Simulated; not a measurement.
# HfP2Zn2, PBE: a self-consistent calculation at fixed positions

Program: an electronic-structure code (development build), plane waves with its own PAW datasets. The cell is a known structure type with other elements put in, then strained and with its atoms displaced. It was generated, and needn't be a real material.

## Input

Lengths are in Å, energies in eV and positions fractional. Keys for the starting density, mixing and convergence are left out.

```yaml
crystal:
  lattice:
    - [0.062916, 3.828275, -0.049]
    - [3.889099, 0.062916, 0.074232]
    - [1.853845, 2.026234, -6.422054]
  atoms:
    - { symbol: Hf, position: [0.924789, 0.037625, 0.015328] }
    - { symbol: P, position: [0.466128, 0.313463, 0.290833] }
    - { symbol: P, position: [0.643459, 0.611425, 0.706261] }
    - { symbol: Zn, position: [0.805315, 0.232509, 0.504679] }
    - { symbol: Zn, position: [0.266309, 0.785392, 0.47181] }
kpoints:
  mp_grid: { grid: [5, 5, 3], shift: [0.5, 0.5, 0.0] }
magnetization:
  spin_polarized: false
scf:
  occupations: { method: gaussian, width: 0.1258 }
  lower_state_search: "off"
hamiltonian:
  pseudopotentials: { kind: paw }
  xc: pbe
basis:
  ecutwfc: 420
```

## Result

- Free energy: -23869.3464 eV per cell, -4773.8693 eV per atom (its zero depends on the PAW datasets)
- Energy extrapolated to zero smearing: -23869.3361 eV per cell
- Valence electrons: 60
- k-points at the start of the run: 38
- Spin: not polarised

Electrons near each atom are the smooth valence density's integral over a sphere (radii in Å: Hf 1.40, P 1.39, Zn 1.40). The spheres may overlap, only waves up to 11 Å⁻¹ are summed, and the values aren't ionic charges.

| Atom | Electrons |
|---|---|
| Hf 1 | 23.60 |
| P 2 | 4.92 |
| P 3 | 4.61 |
| Zn 4 | 11.80 |
| Zn 5 | 11.73 |

Long-wave Fourier components of the smooth valence density, as its integral over the cell times exp(-iG·r), in electrons:

| h k l | d, Å | Re | Im |
|---|---|---|---|
| 0 0 1 | 6.429 | -0.52 | -3.87 |
| 0 1 0 | 3.760 | 19.0 | -5.56 |
| 1 0 1 | 3.693 | 12.5 | 8.29 |
| 0 1 1 | 3.680 | 13.9 | -7.21 |
| 1 0 0 | 3.641 | 15.2 | 9.82 |
| 0 0 2 | 3.215 | 31.1 | -1.06 |
| 0 1 -1 | 2.936 | 15.6 | -1.04 |
| 1 0 2 | 2.892 | 24.6 | 3.19 |
| 0 1 2 | 2.825 | 17.2 | -6.25 |
| 1 0 -1 | 2.818 | 15.7 | 8.20 |
| 1 1 1 | 2.773 | 3.27 | 5.31 |
| 1 -1 0 | 2.682 | -0.86 | 11.5 |
| 1 1 0 | 2.554 | 29.8 | -0.61 |
| 1 1 2 | 2.538 | 28.9 | -1.31 |

This state isn't known to be the ground state.
